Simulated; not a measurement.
# Al4Cu2Mg2, r2SCAN: a self-consistent calculation at fixed positions

Program: an electronic-structure code (development build), plane waves with its own PAW datasets. The cell is disordered. It was generated, and needn't be a real material.

## Input

Lengths are in Å, energies in eV and positions fractional. Keys for the starting density, mixing and convergence are left out.

```yaml
crystal:
  lattice:
    - [5.130208, -0.132222, 0.365714]
    - [-0.585948, 4.950116, -0.069025]
    - [-0.67818, 0.081077, 5.192725]
  atoms:
    - { symbol: Al, position: [0.965693, 0.303243, 0.158533] }
    - { symbol: Al, position: [0.236881, 0.303553, 0.780064] }
    - { symbol: Al, position: [0.481645, 0.294413, 0.203675] }
    - { symbol: Al, position: [0.779885, 0.326562, 0.602362] }
    - { symbol: Cu, position: [0.936599, 0.782158, 0.962803] }
    - { symbol: Cu, position: [0.448115, 0.874283, 0.88188] }
    - { symbol: Mg, position: [0.149169, 0.705708, 0.46228] }
    - { symbol: Mg, position: [0.665183, 0.859325, 0.373856] }
kpoints:
  mp_grid: { grid: [4, 4, 4], shift: [0.5, 0.0, 0.0] }
magnetization:
  spin_polarized: false
scf:
  occupations: { method: fermi_dirac, width: 0.1034 }
  lower_state_search: "off"
hamiltonian:
  pseudopotentials: { kind: paw }
  xc: r2scan
basis:
  ecutwfc: 500
```

## Result

- Free energy: -19274.0246 eV per cell, -2409.2531 eV per atom (its zero depends on the PAW datasets)
- Energy extrapolated to zero smearing: -19273.9727 eV per cell
- Valence electrons: 70
- k-points at the start of the run: 32
- Spin: not polarised

Electrons near each atom are the smooth valence density's integral over a sphere (radii in Å: Al 1.40, Cu 1.40, Mg 1.40). The spheres may overlap, only waves up to 11 Å⁻¹ are summed, and the values aren't ionic charges.

| Atom | Electrons |
|---|---|
| Al 1 | 2.33 |
| Al 2 | 2.22 |
| Al 3 | 2.26 |
| Al 4 | 2.24 |
| Cu 5 | 18.43 |
| Cu 6 | 18.47 |
| Mg 7 | 9.14 |
| Mg 8 | 9.19 |

Long-wave Fourier components of the smooth valence density, as the integral over the cell of the density times exp(-iG·r), in electrons:

| h k l | d, Å | Re | Im |
|---|---|---|---|
| 0 0 1 | 5.228 | 15.4 | 7.08 |
| 1 0 0 | 5.083 | 0.75 | 1.79 |
| 0 1 0 | 4.933 | 16.2 | 37.4 |
| 1 -1 0 | 3.824 | -10.2 | -1.30 |
| 1 0 -1 | 3.753 | -4.30 | 7.38 |
| 0 1 1 | 3.603 | 4.49 | 16.8 |
| 0 1 -1 | 3.573 | 15.3 | 6.45 |
| 1 0 1 | 3.545 | 7.21 | -1.97 |
| 1 1 0 | 3.311 | -12.6 | 7.97 |
| 1 -1 -1 | 3.162 | 1.45 | -2.12 |
| 1 -1 1 | 3.016 | 5.93 | -15.9 |
| 1 1 -1 | 2.838 | -14.5 | -0.56 |
| 1 1 1 | 2.758 | 0.68 | -2.92 |
| 0 0 2 | 2.614 | 18.8 | 28.9 |

This state isn't known to be the ground state.
